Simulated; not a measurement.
# O8P2H4Rb2, r2SCAN: a self-consistent calculation at fixed positions

Program: an electronic-structure code (development build), plane waves with its own PAW datasets. The cell is strained, with displaced atoms. It was generated, and needn't be a real material.

## Input

Lengths are in Å, energies in eV and positions fractional. Keys for the starting density, mixing and convergence are left out.

```yaml
crystal:
  lattice:
    - [-0.016072, 5.174315, 3.650806]
    - [0.105478, -5.053623, 3.472951]
    - [5.246733, -0.12185, -3.495213]
  atoms:
    - { symbol: O, position: [0.269619, 0.03608, 0.057666] }
    - { symbol: O, position: [0.993504, 0.228136, 0.946803] }
    - { symbol: O, position: [0.96841, 0.240969, 0.438817] }
    - { symbol: O, position: [0.796927, 0.531437, 0.555518] }
    - { symbol: P, position: [0.002597, 0.997549, 0.002226] }
    - { symbol: P, position: [0.757731, 0.257281, 0.504329] }
    - { symbol: H, position: [0.278051, 0.917162, 0.913267] }
    - { symbol: H, position: [0.002058, 0.361799, 0.084663] }
    - { symbol: H, position: [0.120988, 0.259589, 0.588711] }
    - { symbol: H, position: [0.656182, 0.519016, 0.4143] }
    - { symbol: Rb, position: [0.527064, 0.518338, 0.004192] }
    - { symbol: Rb, position: [0.260853, 0.77313, 0.506075] }
    - { symbol: O, position: [0.967073, 0.019671, 0.221747] }
    - { symbol: O, position: [0.800699, 0.747008, 0.769771] }
    - { symbol: O, position: [0.494224, 0.049336, 0.278608] }
    - { symbol: O, position: [0.777234, 0.222325, 0.723483] }
kpoints:
  mp_grid: { grid: [4, 4, 4], shift: [0.0, 0.5, 0.0] }
magnetization:
  spin_polarized: false
scf:
  occupations: { method: fermi_dirac }
  lower_state_search: "off"
hamiltonian:
  pseudopotentials: { kind: paw }
  xc: r2scan
basis:
  ecutwfc: 500
```

## Result

- Free energy: -12671.0267 eV per cell, -791.9392 eV per atom (its zero depends on the PAW datasets)
- Energy extrapolated to zero smearing: -12671.0047 eV per cell
- Valence electrons: 80
- k-points at the start of the run: 32
- Spin: not polarised

Electrons near each atom are the smooth valence density's integral over a sphere (radii in Å: O 0.95, P 1.39, H 0.66, Rb 1.40). The spheres may overlap, only waves up to 11 Å⁻¹ are summed, and the values aren't ionic charges.

| Atom | Electrons |
|---|---|
| O 1 | 6.17 |
| O 2 | 6.16 |
| O 3 | 6.10 |
| O 4 | 6.19 |
| P 5 | 10.62 |
| P 6 | 10.63 |
| H 7 | 0.93 |
| H 8 | 1.02 |
| H 9 | 0.89 |
| H 10 | 1.01 |
| Rb 11 | 7.48 |
| Rb 12 | 7.48 |
| O 13 | 6.11 |
| O 14 | 6.07 |
| O 15 | 6.04 |
| O 16 | 6.15 |

Long-wave Fourier components of the smooth valence density, as the integral over the cell of the density times exp(-iG·r), in electrons:

| h k l | d, Å | Re | Im |
|---|---|---|---|
| 0 0 1 | 5.289 | -0.20 | -0.15 |
| 1 0 0 | 5.195 | 11.6 | 10.1 |
| 1 0 -1 | 5.162 | 9.71 | -10.7 |
| 0 1 0 | 5.125 | 9.79 | -10.1 |
| 1 -1 0 | 5.111 | -0.12 | -0.98 |
| 0 1 -1 | 4.980 | 10.7 | 9.91 |
| 1 -1 -1 | 3.720 | 19.1 | 0.65 |
| 1 -1 1 | 3.632 | 18.9 | -0.03 |
| 1 1 -1 | 3.559 | 0.56 | -0.27 |
| 0 1 1 | 3.053 | 2.93 | -12.5 |
| 1 0 1 | 3.042 | -12.0 | -3.37 |
| 1 0 -2 | 3.022 | 3.39 | -12.0 |
| 2 -1 -1 | 2.998 | -14.3 | 5.44 |
| 1 1 0 | 2.989 | 9.23 | -17.5 |

This state isn't known to be the ground state.
